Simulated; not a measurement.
# Ni4S4Tl2, r2SCAN: a self-consistent calculation at fixed positions

Program: an electronic-structure code (development build), plane waves with its own PAW datasets. The cell matches entry 1538745 of the Crystallography Open Database, at 1.024 times its volume per atom.

## Input

Lengths are in Å, energies in eV and positions fractional. Keys for the starting density, mixing and convergence are left out.

```yaml
crystal:
  lattice:
    - [0.0, 0.0, 12.8729113]
    - [-3.8225591, 3.8225591, 0.0]
    - [1.91127955, 1.91127955, -6.43645565]
  atoms:
    - { symbol: Ni, position: [0.0, 0.75, 0.5] }
    - { symbol: Ni, position: [0.5, 0.25, 0.5] }
    - { symbol: Ni, position: [0.0, 0.25, 0.5] }
    - { symbol: Ni, position: [0.5, 0.75, 0.5] }
    - { symbol: S, position: [0.36, 0.0, 0.0] }
    - { symbol: S, position: [0.86, 0.5, 0.0] }
    - { symbol: S, position: [0.14, 0.5, 0.0] }
    - { symbol: S, position: [0.64, 0.0, 0.0] }
    - { symbol: Tl, position: [0.0, 0.0, 0.0] }
    - { symbol: Tl, position: [0.5, 0.5, 0.0] }
kpoints:
  mp_grid: { grid: [4, 4, 7], shift: [0.5, 0.0, 0.5] }
magnetization:
  spin_polarized: true
scf:
  occupations: { method: fermi_dirac, width: 0.0118 }
hamiltonian:
  pseudopotentials: { kind: paw }
  xc: r2scan
basis:
  ecutwfc: 500
```

## Result

- Free energy: -49924.8726 eV per cell, -4992.4873 eV per atom (its zero depends on the PAW datasets)
- Energy extrapolated to zero smearing: -49924.8714 eV per cell
- Valence electrons: 122
- k-points at the start of the run: 42
- Spin: collinear
- Total spin moment of the cell: about 5.9 μB

Electrons near each atom are the smooth valence density's integral over a sphere (radii in Å: Ni 1.38, S 1.32, Tl 1.40). The spheres may overlap, only waves up to 11 Å⁻¹ are summed, and the values aren't ionic charges. The spin moments are the program's own, from other spheres that don't overlap.

| Atom | Electrons | Spin moment, μB |
|---|---|---|
| Ni 1 | 17.60 | 1.16 |
| Ni 2 | 17.60 | 1.16 |
| Ni 3 | 17.60 | 1.16 |
| Ni 4 | 17.60 | 1.16 |
| S 5 | 5.39 | 0.26 |
| S 6 | 5.39 | 0.26 |
| S 7 | 5.39 | 0.26 |
| S 8 | 5.39 | 0.26 |
| Tl 9 | 11.22 | 0.03 |
| Tl 10 | 11.22 | 0.03 |

Long-wave Fourier components of the smooth valence density, as its integral over the cell times exp(-iG·r), in electrons:

| h k l | d, Å | Re | Im |
|---|---|---|---|
| 2 0 -1 | 6.436 | -48.7 | 0.00 |
| 1 1 0 | 3.664 | 7.73 | 0.00 |
| 1 -1 0 | 3.664 | 7.73 | 0.00 |
| 1 1 -1 | 3.664 | 7.73 | 0.00 |
| 1 -1 -1 | 3.664 | 7.73 | 0.00 |
| 4 0 -2 | 3.218 | 60.0 | 0.00 |
| 3 1 -1 | 2.854 | 21.4 | 0.00 |
| 3 -1 -1 | 2.854 | 21.4 | 0.00 |
| 3 1 -2 | 2.854 | 21.4 | 0.00 |
| 3 -1 -2 | 2.854 | 21.4 | 0.00 |
| 0 0 1 | 2.703 | -30.6 | 0.00 |
| 0 2 0 | 2.703 | -30.6 | 0.00 |
| 2 0 0 | 2.492 | 59.0 | 0.00 |
| 2 2 -1 | 2.492 | 59.0 | 0.00 |

This state isn't known to be the ground state.
